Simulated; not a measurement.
# VK3O8C, a composed functional +U: a self-consistent calculation at fixed positions

Program: an electronic-structure code (development build), plane waves with its own PAW datasets. The cell is strained, with displaced atoms. It was generated, and needn't be a real material.

## Input

Lengths are in Å, energies in eV and positions fractional. Keys for the starting density, mixing and convergence are left out.

```yaml
crystal:
  lattice:
    - [4.5060495, 4.81343228, 0.01612349]
    - [4.59920453, -4.9036114, -0.03496188]
    - [3.08691462, -0.056319, -4.79166391]
  atoms:
    - { symbol: V, position: [0.4133119, 0.41506946, 0.80160634] }
    - { symbol: K, position: [0.00472382, 0.00940753, 0.71522354] }
    - { symbol: K, position: [0.77104561, 0.33584031, 0.15937562] }
    - { symbol: K, position: [0.32782755, 0.76580813, 0.1552087] }
    - { symbol: O, position: [0.30337914, 0.31382483, 0.13544472] }
    - { symbol: O, position: [0.65857005, 0.65502472, 0.73560806] }
    - { symbol: O, position: [0.66673777, 0.6633342, 0.33244795] }
    - { symbol: O, position: [0.91637208, 0.92893091, 0.2989416] }
    - { symbol: O, position: [0.44724193, 0.16375076, 0.7020348] }
    - { symbol: O, position: [0.16647506, 0.44802676, 0.70204952] }
    - { symbol: O, position: [0.64178904, 0.23163539, 0.73449694] }
    - { symbol: O, position: [0.22450696, 0.64132962, 0.74170089] }
    - { symbol: C, position: [0.74867484, 0.75265209, 0.44514507] }
kpoints:
  mp_grid: { grid: [3, 3, 4], shift: [0.5, 0.0, 0.0] }
magnetization:
  spin_polarized: true
scf:
  occupations: { method: fermi_dirac, width: 0.0207 }
hamiltonian:
  pseudopotentials: { kind: paw }
  xc: { exchange: { pbe: 0.5, rpw86: 0.5 }, correlation: pbe }
  hubbard:
    projectors: all-electron-ortho-atomic
    sites: [{ species: V, l: d, u_eff: 4.22 }]
basis:
  ecutwfc: 420
```

## Result

- Free energy: -12375.8429 eV per cell, -951.9879 eV per atom (its zero depends on the PAW datasets)
- Energy extrapolated to zero smearing: -12375.8429 eV per cell
- Valence electrons: 92
- k-points at the start of the run: 19
- Spin: collinear, with every site's spin moment under 0.01 μB

Electrons near each atom are the smooth valence density's integral over a sphere (radii in Å: V 1.40, K 1.40, O 0.95, C 1.06). The spheres may overlap, only waves up to 11 Å⁻¹ are summed, and the values aren't ionic charges.

| Atom | Electrons |
|---|---|
| V 1 | 13.86 |
| K 2 | 7.81 |
| K 3 | 7.83 |
| K 4 | 7.83 |
| O 5 | 5.73 |
| O 6 | 5.83 |
| O 7 | 5.99 |
| O 8 | 5.87 |
| O 9 | 5.71 |
| O 10 | 5.70 |
| O 11 | 5.70 |
| O 12 | 5.67 |
| C 13 | 5.66 |

Eigenvalues of the Hubbard occupation matrices (spin up; spin down):

- V 1 3d: 0.26 0.29 0.34 0.36 0.37; 0.26 0.29 0.34 0.36 0.37

Long-wave Fourier components of the smooth valence density, as its integral over the cell times exp(-iG·r), in electrons:

| h k l | d, Å | Re | Im |
|---|---|---|---|
| 0 1 0 | 6.039 | -13.7 | -2.91 |
| 1 0 0 | 5.977 | -12.6 | -2.62 |
| 0 1 1 | 4.942 | 6.01 | -16.4 |
| 1 -1 0 | 4.858 | 18.0 | 0.65 |
| 1 0 1 | 4.855 | 6.92 | -17.7 |
| 0 0 1 | 4.785 | 1.43 | 16.3 |
| 1 1 1 | 4.355 | -12.3 | 2.51 |
| 1 1 0 | 3.822 | 11.8 | 12.8 |
| 1 -1 -1 | 3.427 | -6.60 | -3.95 |
| 1 -1 1 | 3.391 | -5.68 | 4.34 |
| 0 2 1 | 3.278 | 8.01 | 22.2 |
| 2 0 1 | 3.208 | 7.49 | 22.7 |
| 1 0 -1 | 3.148 | -14.6 | -0.13 |
| 0 1 -1 | 3.143 | -14.9 | 0.59 |

This state isn't known to be the ground state.
